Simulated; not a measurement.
# La2S2F2, PBE: a self-consistent calculation at fixed positions

Program: an electronic-structure code (development build), plane waves with its own PAW datasets. The cell is strained, with displaced atoms. It was generated, and needn't be a real material.

## Input

Lengths are in Å, energies in eV and positions fractional. Keys for the starting density, mixing and convergence are left out.

```yaml
crystal:
  lattice:
    - [4.13081, -0.00013, 0.0143]
    - [-0.00013, 4.069532, -0.063861]
    - [0.024768, -0.110611, 7.020681]
  atoms:
    - { symbol: La, position: [0.300818, 0.240915, 0.241038] }
    - { symbol: La, position: [0.791305, 0.706822, 0.762999] }
    - { symbol: S, position: [0.239107, 0.292848, 0.638894] }
    - { symbol: S, position: [0.683504, 0.790677, 0.336239] }
    - { symbol: F, position: [0.767193, 0.264379, 0.019353] }
    - { symbol: F, position: [0.248006, 0.728705, 0.017312] }
kpoints:
  mp_grid: { grid: [4, 5, 3], shift: [0.5, 0.5, 0.5] }
magnetization:
  spin_polarized: false
scf:
  occupations: { method: fermi_dirac }
  lower_state_search: "off"
hamiltonian:
  pseudopotentials: { kind: paw }
  xc: pbe
basis:
  ecutwfc: 420
```

## Result

- Free energy: -15932.9953 eV per cell, -2655.4992 eV per atom (its zero depends on the PAW datasets)
- Energy extrapolated to zero smearing: -15932.9953 eV per cell
- Valence electrons: 48
- k-points at the start of the run: 30
- Spin: not polarised

Electrons near each atom are the smooth valence density's integral over a sphere (radii in Å: La 1.40, S 1.32, F 0.96). The spheres may overlap, only waves up to 11 Å⁻¹ are summed, and the values aren't ionic charges.

| Atom | Electrons |
|---|---|
| La 1 | 8.25 |
| La 2 | 8.12 |
| S 3 | 5.45 |
| S 4 | 5.49 |
| F 5 | 6.70 |
| F 6 | 6.70 |

Long-wave Fourier components of the smooth valence density, as its integral over the cell times exp(-iG·r), in electrons:

| h k l | d, Å | Re | Im |
|---|---|---|---|
| 0 0 1 | 7.018 | 8.44 | -2.13 |
| 1 0 0 | 4.131 | -0.99 | -0.32 |
| 0 1 0 | 4.068 | -2.73 | -0.23 |
| 1 0 1 | 3.571 | -3.06 | 4.99 |
| 0 1 -1 | 3.568 | 3.42 | 3.54 |
| 1 0 -1 | 3.549 | 5.67 | -3.64 |
| 0 0 2 | 3.509 | -0.72 | -2.78 |
| 0 1 1 | 3.472 | -5.81 | -2.47 |
| 1 1 0 | 2.899 | -1.86 | 0.76 |
| 1 -1 0 | 2.898 | 0.35 | -0.04 |
| 1 -1 1 | 2.705 | -10.9 | 0.34 |
| 0 1 -2 | 2.699 | 4.36 | -1.66 |
| 1 1 -1 | 2.696 | 12.0 | 0.74 |
| 1 0 2 | 2.684 | -3.38 | -1.48 |

This state isn't known to be the ground state.
